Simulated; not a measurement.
# Y4P2S8Au2, r2SCAN: a self-consistent calculation at fixed positions

Program: an electronic-structure code (development build), plane waves with its own PAW datasets. The cell is a known structure type with other elements put in, then strained and with its atoms displaced. It was generated, and needn't be a real material.

## Input

Lengths are in Å, energies in eV and positions fractional. Keys for the starting density, mixing and convergence are left out.

```yaml
crystal:
  lattice:
    - [6.059426, -0.000973, -0.046184]
    - [-0.001007, 6.364663, -0.004135]
    - [-0.479927, -0.005726, 9.069979]
  atoms:
    - { symbol: "Y", position: [0.431683, 0.275188, 0.805822] }
    - { symbol: "Y", position: [0.541069, 0.727119, 0.17817] }
    - { symbol: P, position: [0.281532, 0.217811, 0.269506] }
    - { symbol: P, position: [0.724354, 0.769101, 0.727056] }
    - { symbol: S, position: [0.321324, 0.229417, 0.493859] }
    - { symbol: S, position: [0.692232, 0.747432, 0.498854] }
    - { symbol: S, position: [0.916992, 0.980051, 0.77105] }
    - { symbol: S, position: [0.077933, 0.461703, 0.230829] }
    - { symbol: S, position: [0.100207, 0.974428, 0.243277] }
    - { symbol: S, position: [0.906878, 0.480466, 0.751963] }
    - { symbol: Au, position: [0.997452, 0.490815, 0.001775] }
    - { symbol: Au, position: [0.018786, 0.012171, 0.979129] }
    - { symbol: "Y", position: [0.785562, 0.259783, 0.44333] }
    - { symbol: "Y", position: [0.194859, 0.750911, 0.527929] }
    - { symbol: S, position: [0.537038, 0.256098, 0.1819] }
    - { symbol: S, position: [0.457656, 0.769095, 0.835288] }
kpoints:
  mp_grid: { grid: [3, 3, 2], shift: [0.5, 0.0, 0.5] }
magnetization:
  spin_polarized: false
scf:
  occupations: { method: fermi_dirac }
  lower_state_search: "off"
hamiltonian:
  pseudopotentials: { kind: paw }
  xc: r2scan
basis:
  ecutwfc: 500
```

## Result

- Free energy: -50535.5536 eV per cell, -3158.4721 eV per atom (its zero depends on the PAW datasets)
- Energy extrapolated to zero smearing: -50535.3823 eV per cell
- Valence electrons: 140
- k-points at the start of the run: 9
- Spin: not polarised

Electrons near each atom are the smooth valence density's integral over a sphere (radii in Å: Y 1.40, P 1.39, S 1.32, Au 1.40). The spheres may overlap, only waves up to 11 Å⁻¹ are summed, and the values aren't ionic charges.

| Atom | Electrons |
|---|---|
| Y 1 | 8.68 |
| Y 2 | 8.70 |
| P 3 | 6.53 |
| P 4 | 6.19 |
| S 5 | 5.58 |
| S 6 | 5.51 |
| S 7 | 6.52 |
| S 8 | 5.92 |
| S 9 | 5.76 |
| S 10 | 5.56 |
| Au 11 | 18.15 |
| Au 12 | 18.29 |
| Y 13 | 8.76 |
| Y 14 | 8.71 |
| S 15 | 5.84 |
| S 16 | 5.59 |

Long-wave Fourier components of the smooth valence density, as its integral over the cell times exp(-iG·r), in electrons:

| h k l | d, Å | Re | Im |
|---|---|---|---|
| 0 0 1 | 9.066 | 19.1 | 0.28 |
| 0 1 0 | 6.365 | -1.00 | -2.52 |
| 1 0 0 | 6.048 | 23.8 | -2.78 |
| 0 1 -1 | 5.212 | 3.79 | -4.03 |
| 0 1 1 | 5.206 | -5.72 | 1.01 |
| 1 0 -1 | 5.178 | 27.4 | -4.69 |
| 1 0 1 | 4.897 | 17.2 | 0.17 |
| 0 0 2 | 4.533 | 13.6 | 5.59 |
| 1 -1 0 | 4.385 | 3.39 | -2.56 |
| 1 1 0 | 4.384 | -1.30 | -5.37 |
| 1 1 -1 | 4.018 | 1.75 | -4.73 |
| 1 -1 -1 | 4.016 | 3.15 | -0.50 |
| 1 -1 1 | 3.883 | 10.1 | 7.42 |
| 1 1 1 | 3.879 | -11.8 | -4.83 |

This state isn't known to be the ground state.
